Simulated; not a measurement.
# Tb4P8, PBE: a self-consistent calculation at fixed positions

Program: an electronic-structure code (development build), plane waves with its own PAW datasets. The cell is a known structure type with other elements put in, then strained and with its atoms displaced. It was generated, and needn't be a real material.

## Input

Lengths are in Å, energies in eV and positions fractional. Keys for the starting density, mixing and convergence are left out.

```yaml
crystal:
  lattice:
    - [6.94664, -0.005944, 0.00288]
    - [-0.003213, 3.765851, 0.003282]
    - [0.003877, 0.008172, 9.374177]
  atoms:
    - { symbol: Tb, position: [0.274116, 0.257906, 0.161818] }
    - { symbol: Tb, position: [0.206528, 0.740789, 0.66971] }
    - { symbol: Tb, position: [0.750226, 0.265874, 0.329839] }
    - { symbol: Tb, position: [0.719721, 0.749927, 0.846851] }
    - { symbol: P, position: [0.905311, 0.224665, 0.649611] }
    - { symbol: P, position: [0.599707, 0.789294, 0.131734] }
    - { symbol: P, position: [0.385966, 0.231833, 0.848005] }
    - { symbol: P, position: [0.12013, 0.771871, 0.375114] }
    - { symbol: P, position: [0.877255, 0.293635, 0.030678] }
    - { symbol: P, position: [0.620739, 0.75607, 0.537492] }
    - { symbol: P, position: [0.36809, 0.23224, 0.496516] }
    - { symbol: P, position: [0.117686, 0.718959, 0.949269] }
kpoints:
  mp_grid: { grid: [3, 5, 2], shift: [0.0, 0.5, 0.5] }
magnetization:
  spin_polarized: false
scf:
  occupations: { method: fermi_dirac }
  lower_state_search: "off"
hamiltonian:
  pseudopotentials: { kind: paw }
  xc: pbe
basis:
  ecutwfc: 420
```

## Result

- Free energy: -45808.7663 eV per cell, -3817.3972 eV per atom (its zero depends on the PAW datasets)
- Energy extrapolated to zero smearing: -45807.2909 eV per cell
- Valence electrons: 116
- k-points at the start of the run: 15
- Spin: not polarised

Electrons near each atom are the smooth valence density's integral over a sphere (radii in Å: Tb 1.40, P 1.39). The spheres may overlap, only waves up to 11 Å⁻¹ are summed, and the values aren't ionic charges.

| Atom | Electrons |
|---|---|
| Tb 1 | 16.85 |
| Tb 2 | 17.08 |
| Tb 3 | 16.88 |
| Tb 4 | 16.95 |
| P 5 | 4.32 |
| P 6 | 4.42 |
| P 7 | 4.35 |
| P 8 | 4.29 |
| P 9 | 4.44 |
| P 10 | 4.33 |
| P 11 | 4.39 |
| P 12 | 4.44 |

Long-wave Fourier components of the smooth valence density, as its integral over the cell times exp(-iG·r), in electrons:

| h k l | d, Å | Re | Im |
|---|---|---|---|
| 0 0 1 | 9.374 | 2.02 | 1.80 |
| 1 0 0 | 6.947 | -0.95 | -0.41 |
| 1 0 1 | 5.583 | -0.27 | 5.19 |
| 1 0 -1 | 5.579 | -4.17 | -2.13 |
| 0 0 2 | 4.687 | -18.6 | -0.10 |
| 1 0 2 | 3.887 | -38.5 | -1.34 |
| 1 0 -2 | 3.884 | 38.2 | 3.40 |
| 0 1 0 | 3.766 | -1.88 | 0.20 |
| 0 1 1 | 3.497 | -39.4 | 1.33 |
| 0 1 -1 | 3.492 | 38.0 | -0.39 |
| 2 0 0 | 3.473 | -45.9 | -7.74 |
| 1 -1 0 | 3.313 | -0.86 | -2.58 |
| 1 1 0 | 3.308 | -1.43 | 2.47 |
| 2 0 1 | 3.258 | 6.44 | 5.20 |

This state isn't known to be the ground state.
